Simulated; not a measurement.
# Pd2Mg2, PBE: a self-consistent calculation at fixed positions

Program: an electronic-structure code (development build), plane waves with its own PAW datasets. The cell is strained, with displaced atoms. It was generated, and needn't be a real material.

## Input

Lengths are in Å, energies in eV and positions fractional. Keys for the starting density, mixing and convergence are left out.

```yaml
crystal:
  lattice:
    - [6.269573, -0.046587, 0.036663]
    - [-0.023294, 3.069338, 0.008833]
    - [0.018332, 0.008833, 3.118501]
  atoms:
    - { symbol: Pd, position: [0.265831, 0.442136, 0.422227] }
    - { symbol: Pd, position: [0.708056, 0.525095, 0.490555] }
    - { symbol: Mg, position: [0.020271, 0.030612, 0.987215] }
    - { symbol: Mg, position: [0.510976, 0.99339, 0.01587] }
kpoints:
  mp_grid: { grid: [3, 6, 6], shift: [0.0, 0.0, 0.0] }
magnetization:
  spin_polarized: false
scf:
  occupations: { method: fermi_dirac }
  lower_state_search: "off"
hamiltonian:
  pseudopotentials: { kind: paw }
  xc: pbe
basis:
  ecutwfc: 420
```

## Result

- Free energy: -17795.2205 eV per cell, -4448.8051 eV per atom (its zero depends on the PAW datasets)
- Energy extrapolated to zero smearing: -17795.1806 eV per cell
- Valence electrons: 56
- k-points at the start of the run: 56
- Spin: not polarised

Electrons near each atom are the smooth valence density's integral over a sphere (radii in Å: Pd 1.40, Mg 1.40). The spheres may overlap, only waves up to 11 Å⁻¹ are summed, and the values aren't ionic charges.

| Atom | Electrons |
|---|---|
| Pd 1 | 17.48 |
| Pd 2 | 17.43 |
| Mg 3 | 9.25 |
| Mg 4 | 9.67 |

Long-wave Fourier components of the smooth valence density, as its integral over the cell times exp(-iG·r), in electrons:

| h k l | d, Å | Re | Im |
|---|---|---|---|
| 1 0 0 | 6.269 | -5.90 | -1.01 |
| 2 0 0 | 3.134 | -8.03 | -6.58 |
| 0 0 1 | 3.118 | -8.18 | -6.55 |
| 0 1 0 | 3.069 | -8.59 | -3.46 |
| 1 0 1 | 2.805 | -0.63 | 0.57 |
| 1 0 -1 | 2.779 | 8.13 | -3.25 |
| 1 -1 0 | 2.773 | 9.37 | 1.01 |
| 1 1 0 | 2.740 | -2.06 | -2.29 |
| 2 0 1 | 2.224 | 27.2 | 4.68 |
| 2 -1 0 | 2.210 | 25.8 | -0.62 |
| 2 0 -1 | 2.198 | 25.8 | -3.77 |
| 0 1 1 | 2.194 | 26.0 | 4.47 |
| 0 1 -1 | 2.181 | 28.2 | -3.62 |
| 2 1 0 | 2.176 | 27.4 | 1.19 |

This state isn't known to be the ground state.
